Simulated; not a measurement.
# Cu2Si2Sr, RPBE: a self-consistent calculation at fixed positions

Program: an electronic-structure code (development build), plane waves with its own PAW datasets. The cell matches entry 7222656 of the Crystallography Open Database, at 1.025 times its volume per atom.

## Input

Lengths are in Å, energies in eV and positions fractional. Keys for the starting density, mixing and convergence are left out.

```yaml
crystal:
  lattice:
    - [-2.11737309, 2.11737309, 5.04136449]
    - [2.11737309, -2.11737309, 5.04136449]
    - [2.11737309, 2.11737309, -5.04136449]
  atoms:
    - { symbol: Cu, position: [0.75, 0.25, 0.5] }
    - { symbol: Cu, position: [0.25, 0.75, 0.5] }
    - { symbol: Si, position: [0.379, 0.379, 0.0] }
    - { symbol: Si, position: [0.621, 0.621, 0.0] }
    - { symbol: Sr, position: [0.0, 0.0, 0.0] }
kpoints:
  mp_grid: { grid: [5, 5, 6], shift: [0.5, 0.5, 0.5] }
magnetization:
  spin_polarized: false
scf:
  occupations: { method: fermi_dirac, width: 0.0485 }
  lower_state_search: "off"
hamiltonian:
  pseudopotentials: { kind: paw }
  xc: rpbe
basis:
  ecutwfc: 420
```

## Result

- Free energy: -18091.2188 eV per cell, -3618.2438 eV per atom (its zero depends on the PAW datasets)
- Energy extrapolated to zero smearing: -18091.2129 eV per cell
- Valence electrons: 56
- k-points at the start of the run: 45
- Spin: not polarised

Electrons near each atom are the smooth valence density's integral over a sphere (radii in Å: Cu 1.40, Si 1.40, Sr 1.40). The spheres may overlap, only waves up to 11 Å⁻¹ are summed, and the values aren't ionic charges.

| Atom | Electrons |
|---|---|
| Cu 1 | 18.63 |
| Cu 2 | 18.63 |
| Si 3 | 3.45 |
| Si 4 | 3.45 |
| Sr 5 | 8.12 |

Long-wave Fourier components of the smooth valence density, as its integral over the cell times exp(-iG·r), in electrons:

| h k l | d, Å | Re | Im |
|---|---|---|---|
| 1 1 -1 | 5.041 | -26.7 | 0.00 |
| 0 1 0 | 3.904 | 3.29 | 0.00 |
| 0 1 -1 | 3.904 | 3.29 | 0.00 |
| 1 0 0 | 3.904 | 3.29 | 0.00 |
| 1 0 -1 | 3.904 | 3.29 | 0.00 |
| 0 0 1 | 2.994 | -22.4 | 0.00 |
| 1 -1 0 | 2.994 | -22.4 | 0.00 |
| 1 2 -2 | 2.633 | 4.74 | 0.00 |
| 1 2 -1 | 2.633 | 4.73 | 0.00 |
| 2 1 -2 | 2.633 | 4.74 | 0.00 |
| 2 1 -1 | 2.633 | 4.73 | 0.00 |
| 0 2 -1 | 2.575 | 30.7 | 0.00 |
| 1 1 0 | 2.575 | 30.7 | 0.00 |
| 1 1 -2 | 2.575 | 30.7 | 0.00 |

This state isn't known to be the ground state.
